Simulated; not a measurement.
# Sc2H2Br2, r2SCANh: a self-consistent calculation at fixed positions

Program: an electronic-structure code (development build), plane waves with its own PAW datasets. The cell is a known structure type with other elements put in, then strained and with its atoms displaced. It was generated, and needn't be a real material.

## Input

Lengths are in Å, energies in eV and positions fractional. Keys for the starting density, mixing and convergence are left out.

```yaml
crystal:
  lattice:
    - [4.039331, 0.046702, -0.001557]
    - [0.046702, 3.97846, 0.028147]
    - [-0.002534, 0.04581, 6.590473]
  atoms:
    - { symbol: Sc, position: [0.022376, 0.469442, 0.194288] }
    - { symbol: Sc, position: [0.523194, 0.023266, 0.827562] }
    - { symbol: H, position: [0.96449, 0.964661, 0.035862] }
    - { symbol: H, position: [0.48367, 0.438949, 0.002219] }
    - { symbol: Br, position: [0.998962, 0.569602, 0.67415] }
    - { symbol: Br, position: [0.527814, 0.05272, 0.318447] }
kpoints:
  mp_grid: { grid: [3, 3, 2], shift: [0, 0, 0] }
magnetization:
  spin_polarized: false
scf:
  occupations: { method: fermi_dirac }
hamiltonian:
  pseudopotentials: { kind: paw }
  xc: r2scanh
basis:
  ecutwfc: 500
```

## Result

The hybrid ran on the mesh above. Its free energy and density were then corrected to a 5×5×3 mesh, by adding the change that an r2SCAN run showed between the two meshes.

- Free energy: -9902.0596 eV per cell, -1650.3433 eV per atom (its zero depends on the PAW datasets)
- Valence electrons: 38
- k-points at the start of the run: 10
- Spin: not polarised

Electrons near each atom are the smooth valence density's integral over a sphere (radii in Å: Sc 1.40, H 0.66, Br 1.40). The spheres may overlap, only waves up to 11 Å⁻¹ are summed, and the values aren't ionic charges.

| Atom | Electrons |
|---|---|
| Sc 1 | 9.36 |
| Sc 2 | 9.32 |
| H 3 | 0.65 |
| H 4 | 0.66 |
| Br 5 | 6.16 |
| Br 6 | 6.20 |

Long-wave Fourier components of the smooth valence density, as its integral over the cell times exp(-iG·r), in electrons:

| h k l | d, Å | Re | Im |
|---|---|---|---|
| 0 0 1 | 6.590 | 4.54 | -0.89 |
| 1 0 0 | 4.038 | 0.07 | 0.94 |
| 0 1 0 | 3.977 | 0.24 | -2.35 |
| 1 0 -1 | 3.445 | 0.19 | 6.27 |
| 1 0 1 | 3.442 | -2.30 | -6.36 |
| 0 1 1 | 3.427 | -1.81 | 5.01 |
| 0 1 -1 | 3.384 | 3.69 | -7.66 |
| 0 0 2 | 3.295 | -11.4 | 0.70 |
| 1 1 0 | 2.867 | -15.2 | 4.45 |
| 1 -1 0 | 2.801 | -14.7 | 0.29 |
| 1 1 1 | 2.638 | -3.08 | 0.78 |
| 1 1 -1 | 2.620 | -0.08 | 0.07 |
| 1 -1 -1 | 2.588 | -3.47 | 0.88 |
| 1 -1 1 | 2.568 | 0.83 | 1.03 |

This state isn't known to be the ground state.
